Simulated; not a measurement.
# AgMgSb, a composed functional: a self-consistent calculation at fixed positions

Program: an electronic-structure code (development build), plane waves with its own PAW datasets. The cell is strained, with displaced atoms. It was generated, and needn't be a real material.

## Input

Lengths are in Å, energies in eV and positions fractional. Keys for the starting density, mixing and convergence are left out.

```yaml
crystal:
  lattice:
    - [0.119689, 3.266079, 3.388554]
    - [3.514165, -0.07143, 3.579674]
    - [3.438538, 3.381572, 0.004197]
  atoms:
    - { symbol: Ag, position: [0.202681, 0.272169, 0.244597] }
    - { symbol: Mg, position: [0.506885, 0.478719, 0.512409] }
    - { symbol: Sb, position: [0.011148, 0.000471, 0.005302] }
kpoints:
  mp_grid: { grid: [5, 5, 5], shift: [0.5, 0.0, 0.0] }
magnetization:
  spin_polarized: false
scf:
  occupations: { method: fermi_dirac, width: 0.0217 }
  lower_state_search: "off"
hamiltonian:
  pseudopotentials: { kind: paw }
  xc: { exchange: { rpbe: 0.68, slater: 0.32 }, correlation: pbe }
basis:
  ecutwfc: 420
```

## Result

- Free energy: -15875.7948 eV per cell, -5291.9316 eV per atom (its zero depends on the PAW datasets)
- Energy extrapolated to zero smearing: -15875.7943 eV per cell
- Valence electrons: 44
- k-points at the start of the run: 63
- Spin: not polarised

Electrons near each atom are the smooth valence density's integral over a sphere (radii in Å: Ag 1.40, Mg 1.40, Sb 1.40). The spheres may overlap, only waves up to 11 Å⁻¹ are summed, and the values aren't ionic charges.

| Atom | Electrons |
|---|---|
| Ag 1 | 18.06 |
| Mg 2 | 8.73 |
| Sb 3 | 13.01 |

Long-wave Fourier components of the smooth valence density, as the integral over the cell of the density times exp(-iG·r), in electrons:

| h k l | d, Å | Re | Im |
|---|---|---|---|
| 0 1 0 | 4.073 | 1.04 | -16.0 |
| 1 1 1 | 3.963 | 0.07 | 13.3 |
| 0 0 1 | 3.960 | 3.49 | -14.6 |
| 1 0 0 | 3.784 | 7.02 | -14.2 |
| 1 1 0 | 3.474 | 3.59 | -2.24 |
| 0 1 1 | 3.412 | 3.50 | 1.53 |
| 1 0 1 | 3.356 | 4.05 | -6.34 |
| 1 2 1 | 2.507 | 24.7 | 0.73 |
| 0 1 -1 | 2.483 | 24.2 | -0.26 |
| 1 1 2 | 2.411 | 23.6 | 0.93 |
| 1 -1 0 | 2.374 | 22.5 | 2.74 |
| 1 0 -1 | 2.368 | 23.1 | 2.62 |
| 2 1 1 | 2.349 | 22.0 | 3.35 |
| 1 2 0 | 2.149 | 0.27 | 7.27 |

This state isn't known to be the ground state.
